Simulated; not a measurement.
# LaS2Rb, PBE: a self-consistent calculation at fixed positions

Program: an electronic-structure code (development build), plane waves with its own PAW datasets. The cell is strained, with displaced atoms. It was generated, and needn't be a real material.

## Input

Lengths are in Å, energies in eV and positions fractional. Keys for the starting density, mixing and convergence are left out.

```yaml
crystal:
  lattice:
    - [4.330662, -0.006596, 0.008652]
    - [-2.171043, 3.721082, -0.004317]
    - [-2.151842, 1.242578, 7.714115]
  atoms:
    - { symbol: La, position: [0.519123, 0.515731, 0.497778] }
    - { symbol: S, position: [0.254294, 0.754477, 0.702525] }
    - { symbol: S, position: [0.759087, 0.21301, 0.294642] }
    - { symbol: Rb, position: [0.971769, 0.98342, 0.996956] }
kpoints:
  mp_grid: { grid: [5, 5, 3], shift: [0.5, 0.5, 0.5] }
magnetization:
  spin_polarized: false
scf:
  occupations: { method: fermi_dirac }
  lower_state_search: "off"
hamiltonian:
  pseudopotentials: { kind: paw }
  xc: pbe
basis:
  ecutwfc: 420
```

## Result

- Free energy: -11329.1350 eV per cell, -2832.2837 eV per atom (its zero depends on the PAW datasets)
- Energy extrapolated to zero smearing: -11329.1350 eV per cell
- Valence electrons: 32
- k-points at the start of the run: 38
- Spin: not polarised

Electrons near each atom are the smooth valence density's integral over a sphere (radii in Å: La 1.40, S 1.32, Rb 1.40). The spheres may overlap, only waves up to 11 Å⁻¹ are summed, and the values aren't ionic charges.

| Atom | Electrons |
|---|---|
| La 1 | 8.14 |
| S 2 | 5.34 |
| S 3 | 5.34 |
| Rb 4 | 7.47 |

Long-wave Fourier components of the smooth valence density, as its integral over the cell times exp(-iG·r), in electrons:

| h k l | d, Å | Re | Im |
|---|---|---|---|
| 0 0 1 | 7.718 | -4.49 | 0.00 |
| 0 0 2 | 3.859 | 4.68 | 0.25 |
| 1 -1 -1 | 3.697 | 0.95 | 0.30 |
| 1 0 0 | 3.692 | -0.03 | 1.56 |
| 0 1 0 | 3.671 | 0.87 | 1.18 |
| 1 -1 0 | 3.569 | 3.36 | 1.27 |
| 1 0 -1 | 3.553 | 3.39 | 0.45 |
| 0 1 1 | 3.540 | 3.29 | -0.59 |
| 1 0 1 | 3.145 | 14.3 | 0.22 |
| 1 -1 -2 | 3.141 | 14.0 | -0.92 |
| 0 1 -1 | 3.128 | 13.9 | 0.40 |
| 1 -1 1 | 2.918 | 2.33 | 0.09 |
| 1 0 -2 | 2.903 | 2.91 | 0.96 |
| 0 1 2 | 2.899 | 2.35 | 1.12 |

This state isn't known to be the ground state.
